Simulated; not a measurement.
# Ge6ZrCo6, r2SCAN: a self-consistent calculation at fixed positions

Program: an electronic-structure code (development build), plane waves with its own PAW datasets. The cell is strained, with displaced atoms. It was generated, and needn't be a real material.

## Input

Lengths are in Å, energies in eV and positions fractional. Keys for the starting density, mixing and convergence are left out.

```yaml
crystal:
  lattice:
    - [2.385301, 4.399841, 0.074714]
    - [-2.505483, 4.469228, -0.045383]
    - [0.185283, 0.026126, 7.65231]
  atoms:
    - { symbol: Ge, position: [0.314507, 0.307464, 0.993671] }
    - { symbol: Ge, position: [0.682847, 0.607955, 0.997238] }
    - { symbol: Ge, position: [0.030446, 0.99609, 0.313071] }
    - { symbol: Ge, position: [0.976253, 0.999485, 0.644939] }
    - { symbol: Zr, position: [0.999342, 0.973742, 0.007939] }
    - { symbol: Co, position: [0.515605, 0.46374, 0.251585] }
    - { symbol: Co, position: [0.552543, 0.994537, 0.261128] }
    - { symbol: Co, position: [0.007306, 0.517232, 0.26533] }
    - { symbol: Co, position: [0.977474, 0.526834, 0.723458] }
    - { symbol: Co, position: [0.531068, 0.006773, 0.740824] }
    - { symbol: Co, position: [0.566399, 0.466489, 0.752791] }
    - { symbol: Ge, position: [0.396692, 0.289351, 0.50466] }
    - { symbol: Ge, position: [0.642749, 0.642624, 0.538312] }
kpoints:
  mp_grid: { grid: [4, 4, 3], shift: [0.0, 0.5, 0.0] }
magnetization:
  spin_polarized: false
scf:
  occupations: { method: fermi_dirac }
  lower_state_search: "off"
hamiltonian:
  pseudopotentials: { kind: paw }
  xc: r2scan
basis:
  ecutwfc: 500
```

## Result

- Free energy: -60799.9657 eV per cell, -4676.9204 eV per atom (its zero depends on the PAW datasets)
- Energy extrapolated to zero smearing: -60799.8310 eV per cell
- Valence electrons: 198
- k-points at the start of the run: 24
- Spin: not polarised

Electrons near each atom are the smooth valence density's integral over a sphere (radii in Å: Ge 1.40, Zr 1.40, Co 1.39). The spheres may overlap, only waves up to 11 Å⁻¹ are summed, and the values aren't ionic charges.

| Atom | Electrons |
|---|---|
| Ge 1 | 13.40 |
| Ge 2 | 13.52 |
| Ge 3 | 13.52 |
| Ge 4 | 13.32 |
| Zr 5 | 10.21 |
| Co 6 | 17.25 |
| Co 7 | 17.25 |
| Co 8 | 17.12 |
| Co 9 | 17.52 |
| Co 10 | 17.51 |
| Co 11 | 17.76 |
| Ge 12 | 13.60 |
| Ge 13 | 14.02 |

Long-wave Fourier components of the smooth valence density, as its integral over the cell times exp(-iG·r), in electrons:

| h k l | d, Å | Re | Im |
|---|---|---|---|
| 0 0 1 | 7.645 | -8.30 | 1.84 |
| 1 1 0 | 4.433 | -15.8 | 6.79 |
| 0 1 0 | 4.330 | -20.1 | -6.47 |
| 1 0 0 | 4.229 | -21.5 | 17.8 |
| 1 1 1 | 3.848 | 4.72 | -5.92 |
| 0 1 -1 | 3.833 | -3.66 | 3.15 |
| 0 0 2 | 3.823 | -43.6 | -8.87 |
| 1 1 -1 | 3.822 | -8.36 | 0.78 |
| 1 0 1 | 3.775 | -8.69 | -6.05 |
| 0 1 1 | 3.705 | -5.95 | -4.16 |
| 1 0 -1 | 3.630 | 10.8 | 0.93 |
| 0 1 -2 | 2.924 | -2.27 | -3.22 |
| 1 1 2 | 2.906 | 3.16 | -8.47 |
| 1 0 2 | 2.903 | 6.43 | -14.9 |

This state isn't known to be the ground state.
